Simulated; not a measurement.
# Cd2Cl2O2H2, PBE: a self-consistent calculation at fixed positions

Program: an electronic-structure code (development build), plane waves with its own PAW datasets. The cell is strained, with displaced atoms. It was generated, and needn't be a real material.

## Input

Lengths are in Å, energies in eV and positions fractional. Keys for the starting density, mixing and convergence are left out.

```yaml
crystal:
  lattice:
    - [1.754812, 3.12419, 0.005854]
    - [-1.85915, 3.18443, 0.026151]
    - [-0.056955, 0.051849, 10.456862]
  atoms:
    - { symbol: Cd, position: [0.333071, 0.33071, 8.9e-05] }
    - { symbol: Cd, position: [0.667317, 0.673624, 0.498291] }
    - { symbol: Cl, position: [0.333278, 0.3275, 0.333406] }
    - { symbol: Cl, position: [0.675795, 0.666848, 0.835707] }
    - { symbol: O, position: [0.995863, 0.001969, 0.101257] }
    - { symbol: O, position: [0.986932, 0.003536, 0.596553] }
    - { symbol: H, position: [0.001842, 0.999204, 0.99891] }
    - { symbol: H, position: [0.997008, 0.002438, 0.498784] }
kpoints:
  mp_grid: { grid: [6, 6, 2], shift: [0.0, 0.0, 0.5] }
magnetization:
  spin_polarized: false
scf:
  occupations: { method: fermi_dirac }
  lower_state_search: "off"
hamiltonian:
  pseudopotentials: { kind: paw }
  xc: pbe
basis:
  ecutwfc: 420
```

## Result

- Free energy: -19835.1283 eV per cell, -2479.3910 eV per atom (its zero depends on the PAW datasets)
- Energy extrapolated to zero smearing: -19835.1283 eV per cell
- Valence electrons: 68
- k-points at the start of the run: 36
- Spin: not polarised

Electrons near each atom are the smooth valence density's integral over a sphere (radii in Å: Cd 1.40, Cl 1.28, O 0.95, H 0.66). The spheres may overlap, only waves up to 11 Å⁻¹ are summed, and the values aren't ionic charges.

| Atom | Electrons |
|---|---|
| Cd 1 | 18.68 |
| Cd 2 | 18.69 |
| Cl 3 | 6.18 |
| Cl 4 | 6.18 |
| O 5 | 5.66 |
| O 6 | 5.71 |
| H 7 | 0.90 |
| H 8 | 0.99 |

Long-wave Fourier components of the smooth valence density, as its integral over the cell times exp(-iG·r), in electrons:

| h k l | d, Å | Re | Im |
|---|---|---|---|
| 0 0 1 | 10.456 | -0.02 | -0.41 |
| 0 0 2 | 5.228 | 33.8 | -0.28 |
| 0 0 3 | 3.485 | -0.39 | -0.19 |
| 0 1 0 | 3.180 | -6.48 | -0.06 |
| 1 1 0 | 3.153 | -8.38 | 0.59 |
| 1 0 0 | 3.091 | -6.91 | 0.61 |
| 0 1 1 | 3.055 | -5.72 | -20.8 |
| 0 1 -1 | 3.030 | 4.67 | -20.5 |
| 1 1 1 | 3.027 | 5.06 | 19.6 |
| 1 1 -1 | 3.010 | -4.62 | 19.7 |
| 1 0 -1 | 2.967 | 5.17 | -20.4 |
| 1 0 1 | 2.960 | -5.21 | -20.1 |
| 0 1 2 | 2.735 | -7.21 | -10.4 |
| 1 1 2 | 2.712 | -7.49 | -10.6 |

This state isn't known to be the ground state.
